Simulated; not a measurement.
# H2Br2, ωPBEh: a self-consistent calculation at fixed positions

Program: an electronic-structure code (development build), plane waves with its own PAW datasets. The cell is strained, with displaced atoms. It was generated, and needn't be a real material.

## Input

Lengths are in Å, energies in eV and positions fractional. Keys for the starting density, mixing and convergence are left out.

```yaml
crystal:
  lattice:
    - [-2.798809, 0.02824, 3.088561]
    - [2.855792, 0.071749, 3.140769]
    - [0.044174, 5.474381, 0.093013]
  atoms:
    - { symbol: H, position: [0.05765, 0.988185, 0.986077] }
    - { symbol: H, position: [0.454551, 0.494924, 0.465178] }
    - { symbol: Br, position: [0.989304, 0.975721, 0.540378] }
    - { symbol: Br, position: [0.495943, 0.492618, 0.021803] }
kpoints:
  mp_grid: { grid: [3, 3, 2], shift: [0, 0, 0] }
magnetization:
  spin_polarized: false
scf:
  occupations: { method: fermi_dirac }
hamiltonian:
  pseudopotentials: { kind: paw }
  xc: wpbeh
basis:
  ecutwfc: 420
```

## Result

The hybrid ran on the mesh above. Its free energy and density were then corrected to a 4×4×4 mesh, by adding the change that a PBE run showed between the two meshes.

- Free energy: -5595.9847 eV per cell, -1398.9962 eV per atom (its zero depends on the PAW datasets)
- Valence electrons: 16
- k-points at the start of the run: 10
- Spin: not polarised

Electrons near each atom are the smooth valence density's integral over a sphere (radii in Å: H 0.66, Br 1.40). The spheres may overlap, only waves up to 11 Å⁻¹ are summed, and the values aren't ionic charges.

| Atom | Electrons |
|---|---|
| H 1 | 0.30 |
| H 2 | 0.30 |
| Br 3 | 5.82 |
| Br 4 | 5.81 |

Long-wave Fourier components of the smooth valence density, as its integral over the cell times exp(-iG·r), in electrons:

| h k l | d, Å | Re | Im |
|---|---|---|---|
| 0 0 1 | 5.472 | 0.12 | 0.52 |
| 0 1 0 | 4.223 | -0.04 | 0.52 |
| 1 0 0 | 4.148 | -0.01 | -0.24 |
| 0 1 1 | 3.399 | -5.93 | 0.97 |
| 1 0 1 | 3.323 | -5.71 | 1.19 |
| 0 1 -1 | 3.290 | -5.29 | -2.09 |
| 1 0 -1 | 3.289 | -5.44 | -1.85 |
| 1 1 0 | 3.113 | 6.56 | 0.84 |
| 1 -1 0 | 2.827 | 5.58 | -0.33 |
| 1 1 1 | 2.745 | 0.04 | -0.34 |
| 0 0 2 | 2.736 | 5.01 | -1.44 |
| 1 1 -1 | 2.668 | 0.17 | -0.68 |
| 1 -1 -1 | 2.527 | -0.05 | -0.30 |
| 1 -1 1 | 2.496 | 0.11 | 0.04 |

This state isn't known to be the ground state.
